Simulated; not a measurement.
# LuAl8Fe4, LDA: a self-consistent calculation at fixed positions

Program: an electronic-structure code (development build), plane waves with its own PAW datasets. The cell is strained, with displaced atoms. It was generated, and needn't be a real material.

## Input

Lengths are in Å, energies in eV and positions fractional. Keys for the starting density, mixing and convergence are left out.

```yaml
crystal:
  lattice:
    - [-0.011388, -0.032465, 4.847372]
    - [4.637679, -4.449456, 2.441915]
    - [4.383718, 4.184106, -2.461615]
  atoms:
    - { symbol: Lu, position: [0.006666, 0.992778, 0.011649] }
    - { symbol: Al, position: [0.533138, 0.779602, 0.771067] }
    - { symbol: Al, position: [0.309165, 0.199268, 0.818055] }
    - { symbol: Al, position: [0.499681, 0.223624, 0.18947] }
    - { symbol: Al, position: [0.723611, 0.777278, 0.209439] }
    - { symbol: Al, position: [0.023454, 0.339634, 0.350367] }
    - { symbol: Al, position: [0.316291, 0.64831, 0.330063] }
    - { symbol: Al, position: [0.028561, 0.649756, 0.664729] }
    - { symbol: Al, position: [0.643905, 0.347906, 0.661429] }
    - { symbol: Fe, position: [0.517616, 0.993008, 0.502813] }
    - { symbol: Fe, position: [0.550673, 0.493436, 0.016087] }
    - { symbol: Fe, position: [0.003083, 0.990755, 0.511196] }
    - { symbol: Fe, position: [0.009433, 0.50677, 0.971813] }
kpoints:
  mp_grid: { grid: [4, 3, 3], shift: [0.5, 0.0, 0.5] }
magnetization:
  spin_polarized: false
scf:
  occupations: { method: fermi_dirac, width: 0.0231 }
  lower_state_search: "off"
hamiltonian:
  pseudopotentials: { kind: paw }
  xc: lda
basis:
  ecutwfc: 420
```

## Result

- Free energy: -36279.4655 eV per cell, -2790.7281 eV per atom (its zero depends on the PAW datasets)
- Energy extrapolated to zero smearing: -36279.4486 eV per cell
- Valence electrons: 113
- k-points at the start of the run: 18
- Spin: not polarised

Electrons near each atom are the smooth valence density's integral over a sphere (radii in Å: Lu 1.40, Al 1.40, Fe 1.40). The spheres may overlap, only waves up to 11 Å⁻¹ are summed, and the values aren't ionic charges.

| Atom | Electrons |
|---|---|
| Lu 1 | 23.01 |
| Al 2 | 2.61 |
| Al 3 | 2.51 |
| Al 4 | 2.59 |
| Al 5 | 2.45 |
| Al 6 | 2.25 |
| Al 7 | 2.30 |
| Al 8 | 2.39 |
| Al 9 | 2.25 |
| Fe 10 | 15.99 |
| Fe 11 | 16.13 |
| Fe 12 | 15.96 |
| Fe 13 | 16.21 |

Long-wave Fourier components of the smooth valence density, as its integral over the cell times exp(-iG·r), in electrons:

| h k l | d, Å | Re | Im |
|---|---|---|---|
| 0 1 0 | 6.412 | 19.5 | 2.52 |
| 0 0 1 | 6.037 | 20.2 | 0.83 |
| 0 1 1 | 4.504 | -31.9 | -2.04 |
| 0 1 -1 | 4.295 | -31.1 | 0.33 |
| 1 0 -1 | 4.278 | 18.3 | -0.96 |
| 1 1 0 | 4.259 | 17.6 | -0.06 |
| 1 1 -1 | 4.246 | 18.2 | 1.04 |
| 1 0 0 | 4.197 | 18.8 | 3.52 |
| 0 2 0 | 3.206 | 61.8 | 3.81 |
| 1 2 0 | 3.129 | 17.3 | 3.11 |
| 1 -1 -1 | 3.124 | 17.1 | -2.76 |
| 1 2 -1 | 3.087 | 16.7 | -1.83 |
| 1 -1 0 | 3.056 | 16.5 | -4.70 |
| 1 0 -2 | 3.051 | 15.8 | 0.26 |

This state isn't known to be the ground state.
